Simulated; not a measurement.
# Se4AuCuAl2, a composed functional: a self-consistent calculation at fixed positions

Program: an electronic-structure code (development build), plane waves with its own PAW datasets. The cell is a crystal's, with a point defect. It was generated, and needn't be a real material.

## Input

Lengths are in Å, energies in eV and positions fractional. Keys for the starting density, mixing and convergence are left out.

```yaml
crystal:
  lattice:
    - [-0.039747, 5.208821, -0.140744]
    - [5.799676, -0.039747, 0.050554]
    - [2.830814, 2.721372, -5.478476]
  atoms:
    - { symbol: Se, position: [0.370722, 0.379878, 0.755573] }
    - { symbol: Se, position: [0.622193, 0.122528, 0.246742] }
    - { symbol: Se, position: [0.876555, 0.867737, 0.74571] }
    - { symbol: Se, position: [0.128756, 0.62773, 0.246607] }
    - { symbol: Au, position: [0.001897, 0.003359, 0.001469] }
    - { symbol: Cu, position: [0.744811, 0.247867, 0.502637] }
    - { symbol: Al, position: [0.500341, 0.502184, 0.994572] }
    - { symbol: Al, position: [0.251766, 0.752983, 0.501322] }
kpoints:
  mp_grid: { grid: [4, 4, 4], shift: [0.0, 0.5, 0.0] }
magnetization:
  spin_polarized: false
scf:
  occupations: { method: methfessel_paxton, width: 0.0568 }
  lower_state_search: "off"
hamiltonian:
  pseudopotentials: { kind: paw }
  xc: { exchange: { rpbe: 0.76, b88: 0.24 }, correlation: pbesol }
basis:
  ecutwfc: 420
```

## Result

- Free energy: -42840.7858 eV per cell, -5355.0982 eV per atom (its zero depends on the PAW datasets)
- Energy extrapolated to zero smearing: -42840.7858 eV per cell
- Valence electrons: 108
- k-points at the start of the run: 32
- Spin: not polarised

Electrons near each atom are the smooth valence density's integral over a sphere (radii in Å: Se 1.40, Au 1.40, Cu 1.40, Al 1.40). The spheres may overlap, only waves up to 11 Å⁻¹ are summed, and the values aren't ionic charges.

| Atom | Electrons |
|---|---|
| Se 1 | 15.47 |
| Se 2 | 15.47 |
| Se 3 | 15.40 |
| Se 4 | 15.38 |
| Au 5 | 18.27 |
| Cu 6 | 18.66 |
| Al 7 | 2.43 |
| Al 8 | 2.44 |

Long-wave Fourier components of the smooth valence density, as its integral over the cell times exp(-iG·r), in electrons:

| h k l | d, Å | Re | Im |
|---|---|---|---|
| 0 0 1 | 5.427 | -0.46 | 0.19 |
| 0 1 0 | 5.151 | 14.1 | -14.8 |
| 0 1 1 | 5.078 | 13.2 | 13.4 |
| 1 0 1 | 4.790 | 13.7 | -15.7 |
| 1 0 0 | 4.600 | 13.2 | 14.5 |
| 1 -1 0 | 3.900 | -2.01 | -0.10 |
| 1 1 1 | 3.846 | -2.02 | -0.86 |
| 1 -1 1 | 3.245 | 28.5 | 45.9 |
| 1 1 2 | 3.179 | 29.5 | -45.6 |
| 1 1 0 | 3.099 | 27.6 | 44.8 |
| 1 -1 -1 | 3.094 | 27.5 | -43.6 |
| 0 1 -1 | 3.094 | 11.0 | 14.6 |
| 0 1 2 | 3.046 | 12.5 | -16.6 |
| 1 0 2 | 3.046 | 12.4 | 13.5 |

This state isn't known to be the ground state.
